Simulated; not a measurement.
# CaSi2Pd2, a composed functional: a self-consistent calculation at fixed positions

Program: an electronic-structure code (development build), plane waves with its own PAW datasets. The cell is a known structure type with other elements put in, then strained and with its atoms displaced. It was generated, and needn't be a real material.

## Input

Lengths are in Å, energies in eV and positions fractional. Keys for the starting density, mixing and convergence are left out.

```yaml
crystal:
  lattice:
    - [-0.062839, 3.979304, -0.019593]
    - [3.994503, -0.062839, 0.0135]
    - [1.949709, 1.981632, -4.986106]
  atoms:
    - { symbol: Ca, position: [0.041427, 0.027367, 0.002677] }
    - { symbol: Si, position: [0.435106, 0.350829, 0.258792] }
    - { symbol: Si, position: [0.696802, 0.591904, 0.777827] }
    - { symbol: Pd, position: [0.682302, 0.157192, 0.514688] }
    - { symbol: Pd, position: [0.217826, 0.790273, 0.507421] }
kpoints:
  mp_grid: { grid: [5, 5, 4], shift: [0.0, 0.5, 0.5] }
magnetization:
  spin_polarized: false
scf:
  occupations: { method: fermi_dirac }
  lower_state_search: "off"
hamiltonian:
  pseudopotentials: { kind: paw }
  xc: { exchange: pbe, correlation: pbe }
basis:
  ecutwfc: 420
```

## Result

- Free energy: -17034.0484 eV per cell, -3406.8097 eV per atom (its zero depends on the PAW datasets)
- Energy extrapolated to zero smearing: -17034.0082 eV per cell
- Valence electrons: 54
- k-points at the start of the run: 50
- Spin: not polarised

Electrons near each atom are the smooth valence density's integral over a sphere (radii in Å: Ca 1.40, Si 1.40, Pd 1.40). The spheres may overlap, only waves up to 11 Å⁻¹ are summed, and the values aren't ionic charges.

| Atom | Electrons |
|---|---|
| Ca 1 | 8.64 |
| Si 2 | 4.53 |
| Si 3 | 4.24 |
| Pd 4 | 18.04 |
| Pd 5 | 18.06 |

Long-wave Fourier components of the smooth valence density, as its integral over the cell times exp(-iG·r), in electrons:

| h k l | d, Å | Re | Im |
|---|---|---|---|
| 0 0 1 | 4.983 | -22.2 | 1.94 |
| 0 1 0 | 3.715 | 14.8 | 0.18 |
| 1 0 1 | 3.706 | 6.34 | 0.15 |
| 0 1 1 | 3.698 | -6.38 | -2.41 |
| 1 0 0 | 3.682 | 1.37 | -1.66 |
| 1 -1 0 | 2.863 | -14.2 | -4.82 |
| 1 1 1 | 2.775 | -11.1 | -10.5 |
| 0 1 -1 | 2.562 | -2.82 | -2.51 |
| 1 0 2 | 2.562 | 3.80 | -2.12 |
| 0 1 2 | 2.546 | 12.8 | -0.84 |
| 1 0 -1 | 2.538 | 7.85 | -0.47 |
| 1 -1 1 | 2.495 | 23.2 | 0.98 |
| 0 0 2 | 2.491 | 23.0 | -2.59 |
| 1 -1 -1 | 2.471 | 22.8 | 3.78 |

This state isn't known to be the ground state.
